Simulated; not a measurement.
# FeSb3Cs, PBEsol with spin-orbit coupling: a self-consistent calculation at fixed positions

Program: an electronic-structure code (development build), plane waves with its own PAW datasets. The cell is a known structure type with other elements put in, at an estimated volume. It was generated, and needn't be a real material.

## Input

Lengths are in Å, energies in eV and positions fractional. Keys for the starting density, mixing and convergence are left out.

```yaml
crystal:
  lattice:
    - [5.012566, 0.0, 0.0]
    - [0.0, 5.012566, 0.0]
    - [0.0, 0.0, 5.012566]
  atoms:
    - { symbol: Fe, position: [0.5, 0.5, 0.5] }
    - { symbol: Sb, position: [0.5, 0.5, 0.0] }
    - { symbol: Sb, position: [0.0, 0.5, 0.5] }
    - { symbol: Sb, position: [0.5, 0.0, 0.5] }
    - { symbol: Cs, position: [0.0, 0.0, 0.0] }
kpoints:
  mp_grid: { grid: [4, 4, 4], shift: [0.0, 0.0, 0.0] }
magnetization:
  noncollinear: true
  spin_orbit: true
scf:
  occupations: { method: fermi_dirac }
hamiltonian:
  pseudopotentials: { kind: paw_fr }
  xc: pbesol
basis:
  ecutwfc: 420
```

## Result

- Free energy: -29269.0786 eV per cell, -5853.8157 eV per atom (its zero depends on the PAW datasets)
- Energy extrapolated to zero smearing: -29268.9638 eV per cell
- Valence electrons: 70
- k-points at the start of the run: 10
- Spin: spinor wavefunctions, with every site's spin moment under 0.01 μB

Electrons near each atom are the smooth valence density's integral over a sphere (radii in Å: Fe 1.40, Sb 1.40, Cs 1.40). The spheres may overlap, only waves up to 11 Å⁻¹ are summed, and the values aren't ionic charges.

| Atom | Electrons |
|---|---|
| Fe 1 | 16.14 |
| Sb 2 | 13.14 |
| Sb 3 | 13.14 |
| Sb 4 | 13.14 |
| Cs 5 | 6.76 |

Long-wave Fourier components of the smooth valence density, as its integral over the cell times exp(-iG·r), in electrons:

| h k l | d, Å | Re | Im |
|---|---|---|---|
| 0 0 1 | 5.013 | -20.2 | 0.00 |
| 0 1 0 | 5.013 | -20.2 | 0.00 |
| 1 0 0 | 5.013 | -20.2 | 0.00 |
| 0 1 1 | 3.544 | 6.44 | 0.00 |
| 0 1 -1 | 3.544 | 6.44 | 0.00 |
| 1 0 1 | 3.544 | 6.44 | 0.00 |
| 1 0 -1 | 3.544 | 6.44 | 0.00 |
| 1 1 0 | 3.544 | 6.44 | 0.00 |
| 1 -1 0 | 3.544 | 6.44 | 0.00 |
| 1 1 1 | 2.894 | 17.2 | 0.00 |
| 1 1 -1 | 2.894 | 17.2 | 0.00 |
| 1 -1 1 | 2.894 | 17.2 | 0.00 |
| 1 -1 -1 | 2.894 | 17.2 | 0.00 |
| 0 0 2 | 2.506 | 34.5 | 0.00 |

A later search on this cell and these settings reached a lower state, so the state above isn't the ground state.
